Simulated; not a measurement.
# Sb4K2, PBE: a self-consistent calculation at fixed positions

Program: an electronic-structure code (development build), plane waves with its own PAW datasets. The cell is a known structure type with other elements put in, then strained and with its atoms displaced. It was generated, and needn't be a real material.

## Input

Lengths are in Å, energies in eV and positions fractional. Keys for the starting density, mixing and convergence are left out.

```yaml
crystal:
  lattice:
    - [5.020976, -0.014224, -0.00065]
    - [-0.014224, 5.004591, 0.011054]
    - [-0.001108, 0.018841, 8.5414]
  atoms:
    - { symbol: Sb, position: [0.011971, 0.005758, 0.995904] }
    - { symbol: Sb, position: [0.446337, 0.534461, 0.987952] }
    - { symbol: K, position: [0.403746, 0.962291, 0.644917] }
    - { symbol: K, position: [0.004599, 0.49229, 0.38393] }
    - { symbol: Sb, position: [0.499862, 0.971842, 0.152388] }
    - { symbol: Sb, position: [0.975779, 0.540174, 0.796949] }
kpoints:
  mp_grid: { grid: [4, 4, 2], shift: [0.0, 0.5, 0.5] }
magnetization:
  spin_polarized: false
scf:
  occupations: { method: fermi_dirac }
  lower_state_search: "off"
hamiltonian:
  pseudopotentials: { kind: paw }
  xc: pbe
basis:
  ecutwfc: 420
```

## Result

- Free energy: -29012.8267 eV per cell, -4835.4711 eV per atom (its zero depends on the PAW datasets)
- Energy extrapolated to zero smearing: -29012.7728 eV per cell
- Valence electrons: 78
- k-points at the start of the run: 16
- Spin: not polarised

Electrons near each atom are the smooth valence density's integral over a sphere (radii in Å: Sb 1.40, K 1.40). The spheres may overlap, only waves up to 11 Å⁻¹ are summed, and the values aren't ionic charges.

| Atom | Electrons |
|---|---|
| Sb 1 | 13.14 |
| Sb 2 | 13.17 |
| K 3 | 7.85 |
| K 4 | 7.81 |
| Sb 5 | 13.21 |
| Sb 6 | 13.12 |

Long-wave Fourier components of the smooth valence density, as its integral over the cell times exp(-iG·r), in electrons:

| h k l | d, Å | Re | Im |
|---|---|---|---|
| 0 0 1 | 8.541 | 28.7 | 4.38 |
| 1 0 0 | 5.021 | 1.77 | -7.20 |
| 0 1 0 | 5.005 | 0.27 | 8.66 |
| 1 0 -1 | 4.329 | -5.62 | -12.7 |
| 1 0 1 | 4.328 | -2.75 | 9.31 |
| 0 1 1 | 4.326 | 1.79 | -7.68 |
| 0 1 -1 | 4.310 | 7.11 | 14.1 |
| 0 0 2 | 4.271 | 8.07 | -1.99 |
| 1 -1 0 | 3.555 | -11.7 | 1.07 |
| 1 1 0 | 3.534 | -9.50 | -5.04 |
| 1 -1 -1 | 3.286 | 10.4 | 5.59 |
| 1 -1 1 | 3.278 | 23.2 | 5.14 |
| 1 1 1 | 3.269 | 17.8 | 2.28 |
| 1 1 -1 | 3.263 | 16.2 | 1.57 |

This state isn't known to be the ground state.
